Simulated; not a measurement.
# Ce3AuIn3Ge2, PBE: a self-consistent calculation at fixed positions

Program: an electronic-structure code (development build), plane waves with its own PAW datasets. The cell is a known structure type with other elements put in, then strained and with its atoms displaced. It was generated, and needn't be a real material.

## Input

Lengths are in Å, energies in eV and positions fractional. Keys for the starting density, mixing and convergence are left out.

```yaml
crystal:
  lattice:
    - [7.368526, 0.045972, -0.121152]
    - [-3.64445, 6.812679, -0.038393]
    - [-0.073218, -0.069065, 4.537437]
  atoms:
    - { symbol: Ce, position: [0.41682, 0.99732, 0.500089] }
    - { symbol: Ce, position: [0.586924, 0.5832, 0.507691] }
    - { symbol: Ce, position: [0.000722, 0.417152, 0.511429] }
    - { symbol: Au, position: [0.00397, 0.999363, 0.490072] }
    - { symbol: In, position: [0.756457, 0.993407, 0.014618] }
    - { symbol: In, position: [0.240798, 0.245148, 0.00846] }
    - { symbol: In, position: [0.994913, 0.753313, 0.009378] }
    - { symbol: Ge, position: [0.33733, 0.676215, 0.006534] }
    - { symbol: Ge, position: [0.674878, 0.331551, 0.007514] }
kpoints:
  mp_grid: { grid: [3, 3, 4], shift: [0.5, 0.0, 0.0] }
magnetization:
  spin_polarized: false
scf:
  occupations: { method: fermi_dirac }
  lower_state_search: "off"
hamiltonian:
  pseudopotentials: { kind: paw }
  xc: pbe
basis:
  ecutwfc: 420
```

## Result

- Free energy: -58264.6585 eV per cell, -6473.8509 eV per atom (its zero depends on the PAW datasets)
- Energy extrapolated to zero smearing: -58264.2349 eV per cell
- Valence electrons: 122
- k-points at the start of the run: 19
- Spin: not polarised

Electrons near each atom are the smooth valence density's integral over a sphere (radii in Å: Ce 1.40, Au 1.40, In 1.40, Ge 1.40). The spheres may overlap, only waves up to 11 Å⁻¹ are summed, and the values aren't ionic charges.

| Atom | Electrons |
|---|---|
| Ce 1 | 9.31 |
| Ce 2 | 9.31 |
| Ce 3 | 9.31 |
| Au 4 | 17.91 |
| In 5 | 11.51 |
| In 6 | 11.48 |
| In 7 | 11.50 |
| Ge 8 | 12.89 |
| Ge 9 | 12.88 |

Long-wave Fourier components of the smooth valence density, as its integral over the cell times exp(-iG·r), in electrons:

| h k l | d, Å | Re | Im |
|---|---|---|---|
| 0 1 0 | 6.833 | 10.1 | 1.03 |
| 1 0 0 | 6.514 | 10.1 | 0.57 |
| 1 -1 0 | 6.453 | 8.99 | -0.08 |
| 0 0 1 | 4.534 | 15.3 | -3.09 |
| 1 1 0 | 3.894 | 18.8 | 3.51 |
| 1 -2 0 | 3.855 | 19.9 | 5.53 |
| 0 1 -1 | 3.830 | -10.2 | 2.39 |
| 1 0 -1 | 3.798 | -10.3 | 1.72 |
| 1 -1 -1 | 3.735 | -10.8 | 1.82 |
| 0 1 1 | 3.728 | -9.94 | -1.46 |
| 1 -1 1 | 3.685 | -10.7 | -0.17 |
| 2 -1 0 | 3.683 | 20.7 | -6.80 |
| 1 0 1 | 3.649 | -9.78 | 0.14 |
| 0 2 0 | 3.417 | 4.00 | 1.40 |

This state isn't known to be the ground state.
